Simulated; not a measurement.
# Ce2TbSi2, r2SCAN: a self-consistent calculation at fixed positions

Program: an electronic-structure code (development build), plane waves with its own PAW datasets. The cell is a known structure type with other elements put in, then strained and with its atoms displaced. It was generated, and needn't be a real material.

## Input

Lengths are in Å, energies in eV and positions fractional. Keys for the starting density, mixing and convergence are left out.

```yaml
crystal:
  lattice:
    - [0.021946, 4.579431, -0.044985]
    - [4.511469, 0.021946, -0.143453]
    - [2.443492, 2.356125, -5.724722]
  atoms:
    - { symbol: Ce, position: [0.745132, 0.252038, 0.50114] }
    - { symbol: Ce, position: [0.252271, 0.747826, 0.503754] }
    - { symbol: Tb, position: [0.007721, 0.996941, 0.004036] }
    - { symbol: Si, position: [0.384124, 0.378763, 0.239484] }
    - { symbol: Si, position: [0.610916, 0.611684, 0.762258] }
kpoints:
  mp_grid: { grid: [4, 5, 3], shift: [0.5, 0.0, 0.0] }
magnetization:
  spin_polarized: false
scf:
  occupations: { method: cold, width: 0.0122 }
  lower_state_search: standard
hamiltonian:
  pseudopotentials: { kind: paw }
  xc: r2scan
basis:
  ecutwfc: 500
```

## Result

- Free energy: -24409.0340 eV per cell, -4881.8068 eV per atom (its zero depends on the PAW datasets)
- Energy extrapolated to zero smearing: -24409.0341 eV per cell
- Valence electrons: 51
- k-points at the start of the run: 30
- Spin: not polarised

Electrons near each atom are the smooth valence density's integral over a sphere (radii in Å: Ce 1.40, Tb 1.40, Si 1.40). The spheres may overlap, only waves up to 11 Å⁻¹ are summed, and the values aren't ionic charges.

| Atom | Electrons |
|---|---|
| Ce 1 | 9.70 |
| Ce 2 | 9.71 |
| Tb 3 | 16.73 |
| Si 4 | 3.58 |
| Si 5 | 3.59 |

Long-wave Fourier components of the smooth valence density, as its integral over the cell times exp(-iG·r), in electrons:

| h k l | d, Å | Re | Im |
|---|---|---|---|
| 0 0 1 | 5.621 | -1.54 | -0.13 |
| 0 1 1 | 4.276 | 11.2 | -0.17 |
| 1 0 1 | 4.269 | 11.6 | -1.10 |
| 1 0 0 | 4.212 | 10.6 | -0.76 |
| 0 1 0 | 4.093 | 10.8 | 0.17 |
| 1 1 1 | 3.225 | 4.75 | -0.49 |
| 1 -1 0 | 3.197 | 4.75 | -0.95 |
| 0 1 2 | 2.974 | 13.0 | -0.33 |
| 1 0 2 | 2.928 | 12.4 | -1.11 |
| 1 0 -1 | 2.873 | 12.6 | -0.22 |
| 1 1 2 | 2.871 | 19.5 | -1.09 |
| 1 -1 -1 | 2.817 | 19.1 | -0.28 |
| 0 0 2 | 2.811 | 17.1 | -0.79 |
| 0 1 -1 | 2.796 | 12.3 | 0.54 |

This state isn't known to be the ground state.
